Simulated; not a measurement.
# Sm2Mn4, a composed functional: a self-consistent calculation at fixed positions

Program: an electronic-structure code (development build), plane waves with its own PAW datasets. The cell is a known structure type with other elements put in, at an estimated volume. It was generated, and needn't be a real material.

## Input

Lengths are in Å, energies in eV and positions fractional. Keys for the starting density, mixing and convergence are left out.

```yaml
crystal:
  lattice:
    - [0.0, 3.927901, 3.927901]
    - [3.927901, 0.0, 3.927901]
    - [3.927901, 3.927901, 0.0]
  atoms:
    - { symbol: Sm, position: [0.0, 0.0, 0.0] }
    - { symbol: Sm, position: [0.25, 0.25, 0.25] }
    - { symbol: Mn, position: [0.625, 0.625, 0.625] }
    - { symbol: Mn, position: [0.125, 0.625, 0.625] }
    - { symbol: Mn, position: [0.625, 0.625, 0.125] }
    - { symbol: Mn, position: [0.625, 0.125, 0.625] }
kpoints:
  mp_grid: { grid: [4, 4, 4], shift: [0.0, 0.0, 0.0] }
magnetization:
  spin_polarized: false
scf:
  occupations: { method: fermi_dirac }
  lower_state_search: "off"
hamiltonian:
  pseudopotentials: { kind: paw }
  xc: { exchange: pbe, correlation: pbe }
basis:
  ecutwfc: 420
```

## Result

- Free energy: -32072.1709 eV per cell, -5345.3618 eV per atom (its zero depends on the PAW datasets)
- Energy extrapolated to zero smearing: -32071.3195 eV per cell
- Valence electrons: 92
- k-points at the start of the run: 8
- Spin: not polarised

Electrons near each atom are the smooth valence density's integral over a sphere (radii in Å: Sm 1.40, Mn 1.40). The spheres may overlap, only waves up to 11 Å⁻¹ are summed, and the values aren't ionic charges.

| Atom | Electrons |
|---|---|
| Sm 1 | 13.70 |
| Sm 2 | 13.70 |
| Mn 3 | 14.23 |
| Mn 4 | 14.23 |
| Mn 5 | 14.23 |
| Mn 6 | 14.23 |

Long-wave Fourier components of the smooth valence density, as the integral over the cell of the density times exp(-iG·r), in electrons:

| h k l | d, Å | Re | Im |
|---|---|---|---|
| 0 0 1 | 4.535 | -6.05 | 6.05 |
| 0 1 0 | 4.535 | -6.05 | 6.05 |
| 1 0 0 | 4.535 | -6.05 | 6.05 |
| 1 1 1 | 4.535 | -6.05 | -6.05 |
| 0 1 -1 | 2.777 | 15.9 | 0.00 |
| 1 0 -1 | 2.777 | 15.9 | 0.00 |
| 1 1 2 | 2.777 | 15.9 | 0.00 |
| 1 2 1 | 2.777 | 15.9 | 0.00 |
| 1 -1 0 | 2.777 | 15.9 | 0.00 |
| 2 1 1 | 2.777 | 15.9 | 0.00 |
| 0 1 2 | 2.369 | 18.9 | 18.9 |
| 0 2 1 | 2.369 | 18.9 | 18.9 |
| 1 0 2 | 2.369 | 18.9 | 18.9 |
| 1 1 -1 | 2.369 | 18.9 | -18.9 |

This state isn't known to be the ground state. Spin polarisation was switched off, and a magnetic state may lie much lower.
